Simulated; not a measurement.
# Fe, PBE: a self-consistent calculation at fixed positions

Program: an electronic-structure code (development build), plane waves with its own PAW datasets. The system is an isolated atom, molecule or cluster in a periodic box.

## Input

Lengths are in Å, energies in eV and positions fractional. Keys for the starting density, mixing and convergence are left out.

```yaml
crystal:
  lattice:
    - [9.534802, 0.0, 0.0]
    - [0.0, 9.467426, 0.0]
    - [0.0, 0.0, 7.587668]
  atoms:
    - { symbol: Fe, position: [0.831923, 0.205203, 0.709542] }
kpoints:
  mp_grid: { grid: [1, 1, 1], shift: [0.0, 0.0, 0.0] }
magnetization:
  spin_polarized: false
scf:
  occupations: { method: fermi_dirac }
  lower_state_search: "off"
hamiltonian:
  pseudopotentials: { kind: paw }
  xc: pbe
basis:
  ecutwfc: 420
```

## Result

- Free energy: -4473.0198 eV per cell, -4473.0198 eV per atom (its zero depends on the PAW datasets)
- Energy extrapolated to zero smearing: -4472.6388 eV per cell
- Valence electrons: 16
- k-points at the start of the run: 1
- Spin: not polarised

Electrons near each atom are the smooth valence density's integral over a sphere (radii in Å: Fe 1.40). The spheres may overlap, only waves up to 11 Å⁻¹ are summed, and the values aren't ionic charges.

| Atom | Electrons |
|---|---|
| Fe 1 | 14.78 |

Long-wave Fourier components of the smooth valence density, as its integral over the cell times exp(-iG·r), in electrons:

| h k l | d, Å | Re | Im |
|---|---|---|---|
| 1 0 0 | 9.535 | 7.54 | 13.3 |
| 0 1 0 | 9.467 | 4.25 | -14.7 |
| 0 0 1 | 7.588 | -3.76 | 14.5 |
| 1 1 0 | 6.718 | 14.3 | -3.40 |
| 1 -1 0 | 6.718 | -10.3 | 10.5 |
| 1 0 1 | 5.937 | -13.9 | 3.70 |
| 1 0 -1 | 5.937 | 10.3 | -9.99 |
| 0 1 1 | 5.921 | 12.4 | 7.33 |
| 0 1 -1 | 5.921 | -14.4 | -0.39 |
| 1 1 1 | 5.030 | -0.29 | 13.9 |
| 1 1 -1 | 5.030 | -6.49 | -12.2 |
| 1 -1 1 | 5.030 | -7.15 | -11.9 |
| 1 -1 -1 | 5.030 | 12.0 | 6.90 |
| 2 0 0 | 4.767 | -7.05 | 11.7 |

This state isn't known to be the ground state.
